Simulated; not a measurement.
# Mg2B4, PBE: a self-consistent calculation at fixed positions

Program: an electronic-structure code (development build), plane waves with its own PAW datasets. The cell is strained, with displaced atoms. It was generated, and needn't be a real material.

## Input

Lengths are in Å, energies in eV and positions fractional. Keys for the starting density, mixing and convergence are left out.

```yaml
crystal:
  lattice:
    - [1.581562, 2.722154, -3.637542]
    - [-1.568561, 2.691084, -0.017897]
    - [1.575566, 2.671565, 3.596491]
  atoms:
    - { symbol: Mg, position: [0.013209, 0.984745, 0.998655] }
    - { symbol: Mg, position: [0.50785, 0.990043, 0.495319] }
    - { symbol: B, position: [0.412758, 0.352927, 0.917175] }
    - { symbol: B, position: [0.904171, 0.31575, 0.418814] }
    - { symbol: B, position: [0.096442, 0.633294, 0.608599] }
    - { symbol: B, position: [0.587741, 0.628136, 0.103044] }
kpoints:
  mp_grid: { grid: [4, 7, 4], shift: [0.5, 0.0, 0.0] }
magnetization:
  spin_polarized: false
scf:
  occupations: { method: fermi_dirac }
  lower_state_search: "off"
hamiltonian:
  pseudopotentials: { kind: paw }
  xc: pbe
basis:
  ecutwfc: 420
```

## Result

- Free energy: -4471.7729 eV per cell, -745.2955 eV per atom (its zero depends on the PAW datasets)
- Energy extrapolated to zero smearing: -4471.7500 eV per cell
- Valence electrons: 32
- k-points at the start of the run: 56
- Spin: not polarised

Electrons near each atom are the smooth valence density's integral over a sphere (radii in Å: Mg 1.40, B 1.15). The spheres may overlap, only waves up to 11 Å⁻¹ are summed, and the values aren't ionic charges.

| Atom | Electrons |
|---|---|
| Mg 1 | 9.21 |
| Mg 2 | 9.22 |
| B 3 | 3.16 |
| B 4 | 3.08 |
| B 5 | 3.09 |
| B 6 | 3.15 |

Long-wave Fourier components of the smooth valence density, as its integral over the cell times exp(-iG·r), in electrons:

| h k l | d, Å | Re | Im |
|---|---|---|---|
| 1 0 0 | 4.367 | -0.15 | -0.28 |
| 0 0 1 | 4.332 | 0.04 | -0.09 |
| 1 0 -1 | 3.617 | 7.96 | -1.88 |
| 1 1 0 | 2.873 | 0.54 | 0.04 |
| 0 1 1 | 2.849 | -0.42 | 0.08 |
| 1 0 1 | 2.722 | 11.7 | -0.50 |
| 0 1 0 | 2.713 | 10.6 | 0.77 |
| 1 1 1 | 2.694 | 11.2 | 0.34 |
| 2 0 -1 | 2.212 | 0.05 | -0.29 |
| 1 0 -2 | 2.198 | 0.00 | 0.10 |
| 2 0 0 | 2.184 | 13.1 | -1.60 |
| 1 1 -1 | 2.176 | 13.8 | 0.23 |
| 2 1 0 | 2.175 | 13.4 | -0.48 |
| 0 0 2 | 2.166 | 13.0 | 0.31 |

This state isn't known to be the ground state.
